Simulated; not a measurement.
# LaN, PBE: a self-consistent calculation at fixed positions

Program: an electronic-structure code (development build), plane waves with its own PAW datasets. The cell is a slab in vacuum. It was generated, and needn't be a real material.

## Input

Lengths are in Å, energies in eV and positions fractional. Keys for the starting density, mixing and convergence are left out.

```yaml
crystal:
  lattice:
    - [3.689023, 0.0, 0.0]
    - [1.830074, 3.204936, 0.0]
    - [0.0, 0.0, 19.50991865]
  atoms:
    - { symbol: La, position: [0.171537, 0.360943, 0.54442654] }
    - { symbol: "N", position: [0.538793, 0.532362, 0.45557346] }
kpoints:
  mp_grid: { grid: [6, 6, 1], shift: [0.0, 0.0, 0.0] }
magnetization:
  spin_polarized: false
scf:
  occupations: { method: fermi_dirac }
hamiltonian:
  pseudopotentials: { kind: paw }
  xc: pbe
basis:
  ecutwfc: 420
efield:
  axis: 3
  dipole_correction: true
```

## Result

- Free energy: -6631.5512 eV per cell, -3315.7756 eV per atom (its zero depends on the PAW datasets)
- Energy extrapolated to zero smearing: -6631.5168 eV per cell
- Valence electrons: 16
- k-points at the start of the run: 20
- Spin: not polarised

Electrons near each atom are the smooth valence density's integral over a sphere (radii in Å: La 1.40, N 1.02). The spheres may overlap, only waves up to 11 Å⁻¹ are summed, and the values aren't ionic charges.

| Atom | Electrons |
|---|---|
| La 1 | 8.24 |
| N 2 | 4.32 |

Long-wave Fourier components of the smooth valence density, as its integral over the cell times exp(-iG·r), in electrons:

| h k l | d, Å | Re | Im |
|---|---|---|---|
| 0 0 1 | 19.510 | -15.0 | 1.48 |
| 0 0 2 | 9.755 | 12.4 | -2.47 |
| 0 0 3 | 6.503 | -8.83 | 2.77 |
| 0 0 4 | 4.878 | 5.10 | -2.50 |
| 0 0 5 | 3.902 | -1.79 | 1.88 |
| 0 0 6 | 3.252 | -0.77 | -1.15 |
| 0 1 0 | 3.205 | -6.34 | -2.69 |
| 1 0 0 | 3.204 | -1.34 | -3.00 |
| 1 1 0 | 3.191 | -1.07 | -0.65 |
| 0 1 1 | 3.163 | 7.15 | 2.68 |
| 0 1 -1 | 3.163 | 4.88 | 2.38 |
| 1 0 1 | 3.161 | 2.56 | 4.30 |
| 1 0 -1 | 3.161 | 0.04 | 1.37 |
| 1 1 1 | 3.149 | 0.37 | -1.36 |

This state isn't known to be the ground state.
